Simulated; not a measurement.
# CuHGeCa, B3LYP5: a self-consistent calculation at fixed positions

Program: an electronic-structure code (development build), plane waves with its own PAW datasets. The cell is a known structure type with other elements put in, at an estimated volume. It was generated, and needn't be a real material.

## Input

Lengths are in Å, energies in eV and positions fractional. Keys for the starting density, mixing and convergence are left out.

```yaml
crystal:
  lattice:
    - [2.002988, 3.469272, 0.0]
    - [-2.002988, 3.469272, 0.0]
    - [0.0, 0.0, 4.631931]
  atoms:
    - { symbol: Cu, position: [0.6667, 0.6666, 0.5652], spin: 1.0 }
    - { symbol: H, position: [0.6667, 0.6666, 0.9293], spin: 0.0 }
    - { symbol: Ge, position: [0.3333, 0.3334, 0.4243], spin: 0.0 }
    - { symbol: Ca, position: [0.0, 0.0, 0.0], spin: 0.0 }
kpoints:
  mp_grid: { grid: [3, 3, 2], shift: [0, 0, 0] }
magnetization:
  spin_polarized: true
scf:
  occupations: { method: fermi_dirac }
hamiltonian:
  pseudopotentials: { kind: paw }
  xc: b3lyp5
basis:
  ecutwfc: 420
```

## Result

The hybrid ran on the mesh above. Its free energy and density were then corrected to a 5×5×4 mesh, by adding the change that a BLYP run showed between the two meshes.

- Free energy: -12767.2755 eV per cell, -3191.8189 eV per atom (its zero depends on the PAW datasets)
- Valence electrons: 44
- k-points at the start of the run: 8
- Spin: collinear
- Total spin moment of the cell: about -0.8 μB

Electrons near each atom are the smooth valence density's integral over a sphere (radii in Å: Cu 1.40, H 0.66, Ge 1.40, Ca 1.40). The spheres may overlap, only waves up to 11 Å⁻¹ are summed, and the values aren't ionic charges. The spin moments are the program's own, from other spheres that don't overlap.

| Atom | Electrons | Spin moment, μB |
|---|---|---|
| Cu 1 | 18.79 | -0.08 |
| H 2 | 0.68 | -0.02 |
| Ge 3 | 12.99 | -0.18 |
| Ca 4 | 8.45 | -0.04 |

Long-wave Fourier components of the smooth valence density, as its integral over the cell times exp(-iG·r), in electrons:

| h k l | d, Å | Re | Im |
|---|---|---|---|
| 0 0 1 | 4.632 | -17.6 | 1.68 |
| 0 1 0 | 3.469 | -7.16 | 5.05 |
| 1 0 0 | 3.469 | -7.14 | 5.05 |
| 1 1 0 | 3.469 | -7.14 | -5.05 |
| 0 1 1 | 2.777 | 6.68 | -4.35 |
| 0 1 -1 | 2.777 | 24.2 | -2.70 |
| 1 0 1 | 2.777 | 6.66 | -4.35 |
| 1 0 -1 | 2.777 | 24.2 | -2.70 |
| 1 1 1 | 2.777 | 24.2 | 2.70 |
| 1 1 -1 | 2.777 | 6.66 | 4.35 |
| 0 0 2 | 2.316 | 18.1 | -2.14 |
| 1 2 0 | 2.003 | 22.8 | 0.00 |
| 1 -1 0 | 2.003 | 22.8 | 0.00 |
| 2 1 0 | 2.003 | 22.8 | 0.00 |

This state isn't known to be the ground state.
